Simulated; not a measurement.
# CuMoS2, PBE: a self-consistent calculation at fixed positions

Program: an electronic-structure code (development build), plane waves with its own PAW datasets. The cell is a known structure type with other elements put in, at an estimated volume. It was generated, and needn't be a real material.

## Input

Lengths are in Å, energies in eV and positions fractional. Keys for the starting density, mixing and convergence are left out.

```yaml
crystal:
  lattice:
    - [3.55755595, 0.0, 0.0]
    - [-1.77877798, 3.08093641, 0.0]
    - [0.0, -2.05395392, 6.36902921]
  atoms:
    - { symbol: Cu, position: [0.1481, 0.2962, 0.4443], spin: 1, spin_axis: [1.0, 0.0, 0.0] }
    - { symbol: Mo, position: [0.0, 0.0, 0.0], spin: 2, spin_axis: [1.0, 0.0, 0.0] }
    - { symbol: S, position: [0.2657, 0.5314, 0.7971] }
    - { symbol: S, position: [0.7425, 0.485, 0.2275] }
kpoints:
  mp_grid: { grid: [6, 6, 3], shift: [0.0, 0.0, 0.5] }
magnetization:
  noncollinear: true
  spin_orbit: false
  spin_spiral: { q: [0.5, 0.0, 0.0] }
scf:
  occupations: { method: fermi_dirac }
hamiltonian:
  pseudopotentials: { kind: paw }
  xc: pbe
basis:
  ecutwfc: 420
```

## Result

- Free energy: -13386.4780 eV per cell, -3346.6195 eV per atom (its zero depends on the PAW datasets)
- Energy extrapolated to zero smearing: -13386.4474 eV per cell
- Valence electrons: 45
- k-points at the start of the run: 56
- Spin: spinor wavefunctions

Electrons near each atom are the smooth valence density's integral over a sphere (radii in Å: Cu 1.40, Mo 1.40, S 1.32). The spheres may overlap, only waves up to 11 Å⁻¹ are summed, and the values aren't ionic charges. The spin moments are the program's own, under a smooth weight round each atom that overlaps its neighbours', so an atom can show some of a neighbour's spin and they needn't add up to the total. Each is in the spiral's frame at its atom.

| Atom | Electrons | Spin moment (x, y, z), μB |
|---|---|---|
| Cu 1 | 18.50 | 0.01, -0.01, 0.00 |
| Mo 2 | 12.69 | 1.05, 0.00, 0.00 |
| S 3 | 5.58 | 0.02, -0.02, 0.00 |
| S 4 | 5.54 | 0.01, 0.02, 0.00 |

Long-wave Fourier components of the smooth valence density, as its integral over the cell times exp(-iG·r), in electrons:

| h k l | d, Å | Re | Im |
|---|---|---|---|
| 0 0 1 | 6.369 | -2.48 | -6.22 |
| 0 0 2 | 3.184 | 14.4 | 10.4 |
| 0 1 -1 | 3.042 | 16.2 | 11.7 |
| 1 -1 0 | 3.042 | 16.2 | 11.7 |
| 1 0 0 | 3.042 | 16.2 | -11.7 |
| 0 1 0 | 2.932 | -1.57 | -13.5 |
| 1 -1 1 | 2.932 | -1.57 | -13.5 |
| 1 0 -1 | 2.932 | -1.55 | 13.5 |
| 0 1 -2 | 2.589 | -1.17 | -7.03 |
| 1 -1 -1 | 2.589 | -1.17 | -7.03 |
| 1 0 1 | 2.589 | -1.14 | 7.03 |
| 0 1 1 | 2.398 | 3.93 | 13.1 |
| 1 -1 2 | 2.398 | 3.93 | 13.1 |
| 1 0 -2 | 2.398 | 3.95 | -13.1 |

This state isn't known to be the ground state.
